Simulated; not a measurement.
# Si4COCl6, r2SCAN: a self-consistent calculation at fixed positions

Program: an electronic-structure code (development build), plane waves with its own PAW datasets. The cell is a known structure type with other elements put in, then strained and with its atoms displaced. It was generated, and needn't be a real material.

## Input

Lengths are in Å, energies in eV and positions fractional. Keys for the starting density, mixing and convergence are left out.

```yaml
crystal:
  lattice:
    - [6.079234, 3.302215, 2.724598]
    - [-6.111343, 3.351237, 2.732991]
    - [0.026399, -6.626635, 2.694658]
  atoms:
    - { symbol: Si, position: [0.308792, 0.303135, 0.302325] }
    - { symbol: Si, position: [0.31439, 0.316726, 0.066501] }
    - { symbol: Si, position: [0.064682, 0.319329, 0.319933] }
    - { symbol: Si, position: [0.324171, 0.06922, 0.319009] }
    - { symbol: C, position: [0.508733, 0.500276, 0.499346] }
    - { symbol: O, position: [0.643556, 0.645869, 0.648226] }
    - { symbol: Cl, position: [0.114387, 0.119209, 0.794023] }
    - { symbol: Cl, position: [0.794008, 0.120169, 0.118774] }
    - { symbol: Cl, position: [0.114184, 0.795886, 0.110237] }
    - { symbol: Cl, position: [0.536337, 0.545901, 0.085819] }
    - { symbol: Cl, position: [0.075455, 0.53842, 0.537502] }
    - { symbol: Cl, position: [0.537452, 0.084752, 0.53694] }
kpoints:
  mp_grid: { grid: [3, 3, 3], shift: [0.5, 0.5, 0.0] }
magnetization:
  spin_polarized: false
scf:
  occupations: { method: fermi_dirac }
  lower_state_search: "off"
hamiltonian:
  pseudopotentials: { kind: paw }
  xc: r2scan
basis:
  ecutwfc: 500
```

## Result

- Free energy: -9868.7052 eV per cell, -822.3921 eV per atom (its zero depends on the PAW datasets)
- Energy extrapolated to zero smearing: -9868.6045 eV per cell
- Valence electrons: 68
- k-points at the start of the run: 14
- Spin: not polarised

Electrons near each atom are the smooth valence density's integral over a sphere (radii in Å: Si 1.40, C 1.06, O 0.95, Cl 1.28). The spheres may overlap, only waves up to 11 Å⁻¹ are summed, and the values aren't ionic charges.

| Atom | Electrons |
|---|---|
| Si 1 | 6.02 |
| Si 2 | 5.20 |
| Si 3 | 4.94 |
| Si 4 | 5.02 |
| C 5 | 5.03 |
| O 6 | 5.95 |
| Cl 7 | 6.42 |
| Cl 8 | 6.41 |
| Cl 9 | 6.37 |
| Cl 10 | 6.43 |
| Cl 11 | 6.42 |
| Cl 12 | 6.46 |

Long-wave Fourier components of the smooth valence density, as its integral over the cell times exp(-iG·r), in electrons:

| h k l | d, Å | Re | Im |
|---|---|---|---|
| 0 1 0 | 6.439 | -3.62 | -7.48 |
| 1 0 0 | 6.413 | -3.49 | -6.98 |
| 0 0 1 | 6.286 | -3.43 | -7.38 |
| 1 -1 0 | 6.095 | 9.98 | -0.13 |
| 0 1 -1 | 5.848 | 10.2 | 0.41 |
| 1 0 -1 | 5.808 | 9.93 | -0.89 |
| 1 -1 1 | 4.385 | 7.05 | 4.53 |
| 1 -1 -1 | 4.367 | 6.96 | -3.48 |
| 1 1 -1 | 4.260 | 6.70 | 3.94 |
| 1 0 1 | 3.791 | 1.85 | -0.12 |
| 0 1 1 | 3.790 | 1.54 | 0.35 |
| 1 1 0 | 3.781 | 1.45 | -0.39 |
| 1 -2 0 | 3.586 | -15.2 | -2.28 |
| 2 -1 0 | 3.573 | -15.6 | 1.55 |

This state isn't known to be the ground state.
